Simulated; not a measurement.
# Cl6HfTe4, LDA with spin-orbit coupling: a self-consistent calculation at fixed positions

Program: an electronic-structure code (development build), plane waves with its own PAW datasets. The cell is strained, with displaced atoms. It was generated, and needn't be a real material.

## Input

Lengths are in Å, energies in eV and positions fractional. Keys for the starting density, mixing and convergence are left out.

```yaml
crystal:
  lattice:
    - [6.852414, -0.028566, -0.018212]
    - [0.604799, 6.49182, -0.032472]
    - [1.938675, 1.878325, 7.447648]
  atoms:
    - { symbol: Cl, position: [0.107075, 0.641787, 0.120358] }
    - { symbol: Cl, position: [0.884496, 0.362162, 0.906828] }
    - { symbol: Hf, position: [0.004419, 0.994397, 0.016971] }
    - { symbol: Cl, position: [0.240217, 0.018657, 0.682674] }
    - { symbol: Cl, position: [0.79649, 0.987817, 0.298724] }
    - { symbol: Cl, position: [0.256177, 0.135958, 0.087896] }
    - { symbol: Cl, position: [0.700548, 0.888058, 0.923707] }
    - { symbol: Te, position: [0.484607, 0.403926, 0.294411] }
    - { symbol: Te, position: [0.488904, 0.601977, 0.719234] }
    - { symbol: Te, position: [0.281937, 0.694051, 0.446081] }
    - { symbol: Te, position: [0.709218, 0.31956, 0.552741] }
kpoints:
  mp_grid: { grid: [3, 3, 3], shift: [0.0, 0.0, 0.0] }
magnetization:
  noncollinear: true
  spin_orbit: true
scf:
  occupations: { method: fermi_dirac }
hamiltonian:
  pseudopotentials: { kind: paw_fr }
  xc: lda
basis:
  ecutwfc: 420
```

## Result

- Free energy: -49087.8085 eV per cell, -4462.5280 eV per atom (its zero depends on the PAW datasets)
- Energy extrapolated to zero smearing: -49087.8044 eV per cell
- Valence electrons: 132
- k-points at the start of the run: 14
- Spin: spinor wavefunctions, with every site's spin moment under 0.01 μB

Electrons near each atom are the smooth valence density's integral over a sphere (radii in Å: Cl 1.28, Hf 1.40, Te 1.40). The spheres may overlap, only waves up to 11 Å⁻¹ are summed, and the values aren't ionic charges.

| Atom | Electrons |
|---|---|
| Cl 1 | 6.23 |
| Cl 2 | 6.18 |
| Hf 3 | 24.15 |
| Cl 4 | 6.15 |
| Cl 5 | 6.25 |
| Cl 6 | 6.28 |
| Cl 7 | 6.16 |
| Te 8 | 14.02 |
| Te 9 | 13.97 |
| Te 10 | 14.02 |
| Te 11 | 13.98 |

Long-wave Fourier components of the smooth valence density, as its integral over the cell times exp(-iG·r), in electrons:

| h k l | d, Å | Re | Im |
|---|---|---|---|
| 0 0 1 | 7.462 | 6.25 | -3.77 |
| 1 0 0 | 6.647 | -1.40 | -3.36 |
| 0 1 0 | 6.303 | 3.05 | 0.90 |
| 1 0 1 | 5.640 | 30.4 | -4.19 |
| 0 1 1 | 5.514 | 30.0 | -2.11 |
| 1 1 1 | 4.715 | 14.6 | -3.23 |
| 1 1 0 | 4.642 | 57.5 | 0.40 |
| 1 -1 0 | 4.509 | 19.6 | -0.09 |
| 1 0 -1 | 4.484 | 43.5 | 6.32 |
| 0 1 -1 | 4.329 | 35.5 | 2.54 |
| 1 -1 -1 | 3.890 | 33.6 | 5.70 |
| 1 -1 1 | 3.828 | 24.0 | -2.48 |
| 0 0 2 | 3.731 | 16.8 | -3.85 |
| 1 0 2 | 3.623 | 28.1 | -4.30 |

This state isn't known to be the ground state.
